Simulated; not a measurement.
# Ti6S8P2, PBEsol +U: a self-consistent calculation at fixed positions

Program: an electronic-structure code (development build), plane waves with its own PAW datasets. The cell is a known structure type with other elements put in, at an estimated volume. It was generated, and needn't be a real material.

## Input

Lengths are in Å, energies in eV and positions fractional. Keys for the starting density, mixing and convergence are left out.

```yaml
crystal:
  lattice:
    - [7.29299257, 0.0, 0.0]
    - [0.0, 6.34636315, 0.0]
    - [0.0, 0.0, 6.0945772]
  atoms:
    - { symbol: Ti, position: [0.5, 0.35265, 0.58397] }
    - { symbol: Ti, position: [0.0, 0.64735, 0.08397] }
    - { symbol: Ti, position: [0.24561, 0.82142, 0.57297] }
    - { symbol: Ti, position: [0.25439, 0.17858, 0.07297] }
    - { symbol: Ti, position: [0.75439, 0.82142, 0.57297] }
    - { symbol: Ti, position: [0.74561, 0.17858, 0.07297] }
    - { symbol: S, position: [0.2332, 0.16833, 0.6968] }
    - { symbol: S, position: [0.2668, 0.83167, 0.1968] }
    - { symbol: S, position: [0.7668, 0.16833, 0.6968] }
    - { symbol: S, position: [0.7332, 0.83167, 0.1968] }
    - { symbol: S, position: [0.0, 0.3177, 0.2447] }
    - { symbol: S, position: [0.5, 0.6823, 0.7447] }
    - { symbol: S, position: [0.0, 0.6281, 0.704] }
    - { symbol: S, position: [0.5, 0.3719, 0.204] }
    - { symbol: P, position: [0.0, 0.3231, 0.5853] }
    - { symbol: P, position: [0.5, 0.6769, 0.0853] }
kpoints:
  mp_grid: { grid: [3, 3, 3], shift: [0.0, 0.5, 0.0] }
magnetization:
  spin_polarized: false
scf:
  occupations: { method: fermi_dirac }
  lower_state_search: "off"
hamiltonian:
  pseudopotentials: { kind: paw }
  xc: pbesol
  hubbard:
    projectors: all-electron-ortho-atomic
    sites: [{ species: Ti, l: d, u_eff: 3.84 }]
basis:
  ecutwfc: 420
```

## Result

- Free energy: -23386.3159 eV per cell, -1461.6447 eV per atom (its zero depends on the PAW datasets)
- Energy extrapolated to zero smearing: -23386.1254 eV per cell
- Valence electrons: 130
- k-points at the start of the run: 8
- Spin: not polarised

Electrons near each atom are the smooth valence density's integral over a sphere (radii in Å: Ti 1.40, S 1.32, P 1.39). The spheres may overlap, only waves up to 11 Å⁻¹ are summed, and the values aren't ionic charges.

| Atom | Electrons |
|---|---|
| Ti 1 | 11.13 |
| Ti 2 | 11.13 |
| Ti 3 | 11.22 |
| Ti 4 | 11.22 |
| Ti 5 | 11.22 |
| Ti 6 | 11.22 |
| S 7 | 5.80 |
| S 8 | 5.80 |
| S 9 | 5.80 |
| S 10 | 5.80 |
| S 11 | 5.83 |
| S 12 | 5.83 |
| S 13 | 5.84 |
| S 14 | 5.84 |
| P 15 | 5.54 |
| P 16 | 5.54 |

Eigenvalues of the Hubbard occupation matrices (for one spin):

- Ti 1 3d: 0.11 0.18 0.31 0.33 0.56
- Ti 2 3d: 0.11 0.18 0.31 0.33 0.56
- Ti 3 3d: 0.13 0.19 0.27 0.31 0.62
- Ti 4 3d: 0.13 0.19 0.27 0.31 0.62
- Ti 5 3d: 0.13 0.19 0.27 0.31 0.62
- Ti 6 3d: 0.13 0.19 0.27 0.31 0.62

Long-wave Fourier components of the smooth valence density, as its integral over the cell times exp(-iG·r), in electrons:

| h k l | d, Å | Re | Im |
|---|---|---|---|
| 0 1 0 | 6.346 | 0.90 | 0.00 |
| 1 1 0 | 4.787 | 0.00 | 7.10 |
| 1 -1 0 | 4.787 | 0.00 | -7.10 |
| 1 0 1 | 4.677 | 7.31 | -4.46 |
| 1 0 -1 | 4.677 | 7.31 | 4.46 |
| 0 1 1 | 4.396 | -4.18 | -9.90 |
| 0 1 -1 | 4.396 | 4.18 | -9.90 |
| 1 1 1 | 3.765 | -6.33 | 3.09 |
| 1 1 -1 | 3.765 | -6.33 | -3.09 |
| 1 -1 1 | 3.765 | -6.33 | 3.09 |
| 1 -1 -1 | 3.765 | -6.33 | -3.09 |
| 2 0 0 | 3.647 | -11.2 | 0.00 |
| 0 2 0 | 3.173 | -35.5 | 0.00 |
| 2 1 0 | 3.162 | -35.6 | 0.00 |

This state isn't known to be the ground state.
